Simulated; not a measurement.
# Ru4B6, r2SCAN: a self-consistent calculation at fixed positions

Program: an electronic-structure code (development build), plane waves with its own PAW datasets. The cell matches entry 1510952 of the Crystallography Open Database, at 1.035 times its volume per atom.

## Input

Lengths are in Å, energies in eV and positions fractional. Keys for the starting density, mixing and convergence are left out.

```yaml
crystal:
  lattice:
    - [2.93838081, 0.0, 0.0]
    - [-1.46919041, 2.54471202, 0.0]
    - [0.0, 0.0, 12.95927994]
  atoms:
    - { symbol: Ru, position: [0.3333, 0.6667, 0.13985] }
    - { symbol: Ru, position: [0.6666, 0.3333, 0.63985] }
    - { symbol: Ru, position: [0.3333, 0.6667, 0.36015] }
    - { symbol: Ru, position: [0.6667, 0.3334, 0.86015] }
    - { symbol: B, position: [0.3333, 0.6667, 0.9722] }
    - { symbol: B, position: [0.6666, 0.3333, 0.4722] }
    - { symbol: B, position: [0.3333, 0.6667, 0.5278] }
    - { symbol: B, position: [0.6667, 0.3334, 0.0278] }
    - { symbol: B, position: [0.3333, 0.6667, 0.75] }
    - { symbol: B, position: [0.6666, 0.3333, 0.25] }
kpoints:
  mp_grid: { grid: [7, 7, 2], shift: [0.0, 0.0, 0.0] }
magnetization:
  spin_polarized: false
scf:
  occupations: { method: gaussian, width: 0.0589 }
  lower_state_search: "off"
hamiltonian:
  pseudopotentials: { kind: paw }
  xc: r2scan
basis:
  ecutwfc: 500
```

## Result

- Free energy: -24505.4974 eV per cell, -2450.5497 eV per atom (its zero depends on the PAW datasets)
- Energy extrapolated to zero smearing: -24505.4959 eV per cell
- Valence electrons: 82
- k-points at the start of the run: 50
- Spin: not polarised

Electrons near each atom are the smooth valence density's integral over a sphere (radii in Å: Ru 1.40, B 1.15). The spheres may overlap, only waves up to 11 Å⁻¹ are summed, and the values aren't ionic charges.

| Atom | Electrons |
|---|---|
| Ru 1 | 15.63 |
| Ru 2 | 15.63 |
| Ru 3 | 15.63 |
| Ru 4 | 15.63 |
| B 5 | 3.30 |
| B 6 | 3.30 |
| B 7 | 3.30 |
| B 8 | 3.30 |
| B 9 | 3.04 |
| B 10 | 3.04 |

Long-wave Fourier components of the smooth valence density, as its integral over the cell times exp(-iG·r), in electrons:

| h k l | d, Å | Re | Im |
|---|---|---|---|
| 0 0 2 | 6.480 | -6.11 | 0.00 |
| 0 0 4 | 3.240 | -30.7 | 0.00 |
| 1 -1 0 | 2.545 | -19.2 | -0.01 |
| 1 0 0 | 2.545 | -19.2 | 0.00 |
| 0 1 0 | 2.545 | -19.2 | 0.00 |
| 1 -1 1 | 2.497 | 18.9 | 0.01 |
| 1 -1 -1 | 2.497 | -18.9 | -0.01 |
| 1 0 1 | 2.497 | -18.9 | 0.00 |
| 1 0 -1 | 2.497 | 18.9 | 0.00 |
| 0 1 1 | 2.497 | 18.9 | 0.00 |
| 0 1 -1 | 2.497 | -18.9 | 0.00 |
| 1 -1 2 | 2.369 | 1.92 | 0.00 |
| 1 -1 -2 | 2.369 | 1.92 | 0.00 |
| 1 0 2 | 2.369 | 1.92 | 0.00 |

This state isn't known to be the ground state.
